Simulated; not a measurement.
# Ag6Te4Pb2, PBE: a self-consistent calculation at fixed positions

Program: an electronic-structure code (development build), plane waves with its own PAW datasets. The cell is a known structure type with other elements put in, then strained and with its atoms displaced. It was generated, and needn't be a real material.

## Input

Lengths are in Å, energies in eV and positions fractional. Keys for the starting density, mixing and convergence are left out.

```yaml
crystal:
  lattice:
    - [-0.016339, 4.480247, -0.010066]
    - [8.531422, -2.271169, 0.005218]
    - [3.48465, 0.005694, -8.141904]
  atoms:
    - { symbol: Ag, position: [0.69645, 0.373524, 0.547479] }
    - { symbol: Ag, position: [0.273328, 0.604584, 0.46505] }
    - { symbol: Te, position: [0.539249, 0.049341, 0.776883] }
    - { symbol: Te, position: [0.491383, 0.964577, 0.228463] }
    - { symbol: Te, position: [0.180694, 0.388934, 0.299859] }
    - { symbol: Te, position: [0.784762, 0.60066, 0.697049] }
    - { symbol: Ag, position: [0.084332, 0.123801, 0.581724] }
    - { symbol: Ag, position: [0.939049, 0.865497, 0.4179] }
    - { symbol: Pb, position: [0.144129, 0.272458, 0.947678] }
    - { symbol: Pb, position: [0.884047, 0.737679, 0.040372] }
    - { symbol: Ag, position: [0.579155, 0.182315, 0.36399] }
    - { symbol: Ag, position: [0.424767, 0.812013, 0.629005] }
kpoints:
  mp_grid: { grid: [4, 3, 3], shift: [0.5, 0.0, 0.0] }
magnetization:
  spin_polarized: false
scf:
  occupations: { method: fermi_dirac }
  lower_state_search: "off"
hamiltonian:
  pseudopotentials: { kind: paw }
  xc: pbe
basis:
  ecutwfc: 420
```

## Result

- Free energy: -97274.7332 eV per cell, -8106.2278 eV per atom (its zero depends on the PAW datasets)
- Energy extrapolated to zero smearing: -97274.6369 eV per cell
- Valence electrons: 206
- k-points at the start of the run: 18
- Spin: not polarised

Electrons near each atom are the smooth valence density's integral over a sphere (radii in Å: Ag 1.40, Te 1.40, Pb 1.40). The spheres may overlap, only waves up to 11 Å⁻¹ are summed, and the values aren't ionic charges.

| Atom | Electrons |
|---|---|
| Ag 1 | 18.15 |
| Ag 2 | 18.10 |
| Te 3 | 14.15 |
| Te 4 | 14.18 |
| Te 5 | 14.17 |
| Te 6 | 14.18 |
| Ag 7 | 18.19 |
| Ag 8 | 18.20 |
| Pb 9 | 11.79 |
| Pb 10 | 11.78 |
| Ag 11 | 18.22 |
| Ag 12 | 18.15 |

Long-wave Fourier components of the smooth valence density, as its integral over the cell times exp(-iG·r), in electrons:

| h k l | d, Å | Re | Im |
|---|---|---|---|
| 0 0 1 | 8.142 | -70.3 | 1.52 |
| 0 1 0 | 7.836 | 14.5 | -2.65 |
| 0 1 1 | 7.248 | -3.88 | -1.79 |
| 0 1 -1 | 4.783 | 10.3 | 1.99 |
| 0 1 2 | 4.387 | 1.54 | 4.92 |
| 1 -1 0 | 4.317 | -12.7 | -1.58 |
| 1 0 0 | 4.298 | -9.53 | -0.48 |
| 0 2 1 | 4.242 | 18.4 | 0.32 |
| 0 0 2 | 4.071 | 13.7 | -0.56 |
| 1 0 1 | 3.990 | -2.77 | -1.31 |
| 1 -1 -1 | 3.990 | 3.56 | -1.83 |
| 0 2 0 | 3.918 | -11.3 | -0.54 |
| 1 -1 1 | 3.660 | 16.5 | 4.10 |
| 1 0 -1 | 3.636 | 17.3 | 4.42 |

This state isn't known to be the ground state.
